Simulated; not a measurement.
# Ba2Cl4O8, PBEsol: a self-consistent calculation at fixed positions

Program: an electronic-structure code (development build), plane waves with its own PAW datasets. The cell is a known structure type with other elements put in, at an estimated volume. It was generated, and needn't be a real material.

## Input

Lengths are in Å, energies in eV and positions fractional. Keys for the starting density, mixing and convergence are left out.

```yaml
crystal:
  lattice:
    - [5.666828, 0.0, 0.0]
    - [-2.833414, 4.90762, 0.0]
    - [0.0, 0.0, 9.521008]
  atoms:
    - { symbol: Ba, position: [0.0, 0.0, 0.25] }
    - { symbol: Ba, position: [0.0, 0.0, 0.75] }
    - { symbol: Cl, position: [0.33333, 0.66667, 0.046] }
    - { symbol: Cl, position: [0.66667, 0.33333, 0.546] }
    - { symbol: Cl, position: [0.33333, 0.66667, 0.454] }
    - { symbol: Cl, position: [0.66667, 0.33333, 0.954] }
    - { symbol: O, position: [0.33333, 0.66667, 0.25] }
    - { symbol: O, position: [0.66667, 0.33333, 0.75] }
    - { symbol: O, position: [0.647, 0.0, 0.0] }
    - { symbol: O, position: [0.647, 0.647, 0.5] }
    - { symbol: O, position: [0.0, 0.647, 0.0] }
    - { symbol: O, position: [0.353, 0.0, 0.5] }
    - { symbol: O, position: [0.353, 0.353, 0.0] }
    - { symbol: O, position: [0.0, 0.353, 0.5] }
kpoints:
  mp_grid: { grid: [4, 4, 2], shift: [0.0, 0.0, 0.0] }
magnetization:
  spin_polarized: false
scf:
  occupations: { method: fermi_dirac, width: 0.0706 }
  lower_state_search: "off"
hamiltonian:
  pseudopotentials: { kind: paw }
  xc: pbesol
basis:
  ecutwfc: 420
```

## Result

- Free energy: -20434.6995 eV per cell, -1459.6214 eV per atom (its zero depends on the PAW datasets)
- Energy extrapolated to zero smearing: -20434.6841 eV per cell
- Valence electrons: 96
- k-points at the start of the run: 8
- Spin: not polarised

Electrons near each atom are the smooth valence density's integral over a sphere (radii in Å: Ba 1.40, Cl 1.28, O 0.95). The spheres may overlap, only waves up to 11 Å⁻¹ are summed, and the values aren't ionic charges.

| Atom | Electrons |
|---|---|
| Ba 1 | 7.24 |
| Ba 2 | 7.24 |
| Cl 3 | 6.49 |
| Cl 4 | 6.49 |
| Cl 5 | 6.49 |
| Cl 6 | 6.49 |
| O 7 | 5.47 |
| O 8 | 5.47 |
| O 9 | 5.52 |
| O 10 | 5.52 |
| O 11 | 5.52 |
| O 12 | 5.52 |
| O 13 | 5.52 |
| O 14 | 5.52 |

Long-wave Fourier components of the smooth valence density, as its integral over the cell times exp(-iG·r), in electrons:

| h k l | d, Å | Re | Im |
|---|---|---|---|
| 0 1 0 | 4.908 | -5.45 | 0.00 |
| 1 0 0 | 4.908 | -5.45 | 0.00 |
| 1 -1 0 | 4.908 | -5.45 | 0.00 |
| 0 0 2 | 4.761 | 26.6 | 0.00 |
| 0 1 1 | 4.362 | 13.9 | 0.00 |
| 0 1 -1 | 4.362 | -13.9 | 0.00 |
| 1 0 1 | 4.362 | -13.9 | 0.00 |
| 1 0 -1 | 4.362 | 13.9 | 0.00 |
| 1 -1 1 | 4.362 | 13.9 | 0.00 |
| 1 -1 -1 | 4.362 | -13.9 | 0.00 |
| 0 1 2 | 3.417 | -11.9 | 0.00 |
| 0 1 -2 | 3.417 | -11.9 | 0.00 |
| 1 0 2 | 3.417 | -11.9 | 0.00 |
| 1 0 -2 | 3.417 | -11.9 | 0.00 |

This state isn't known to be the ground state.
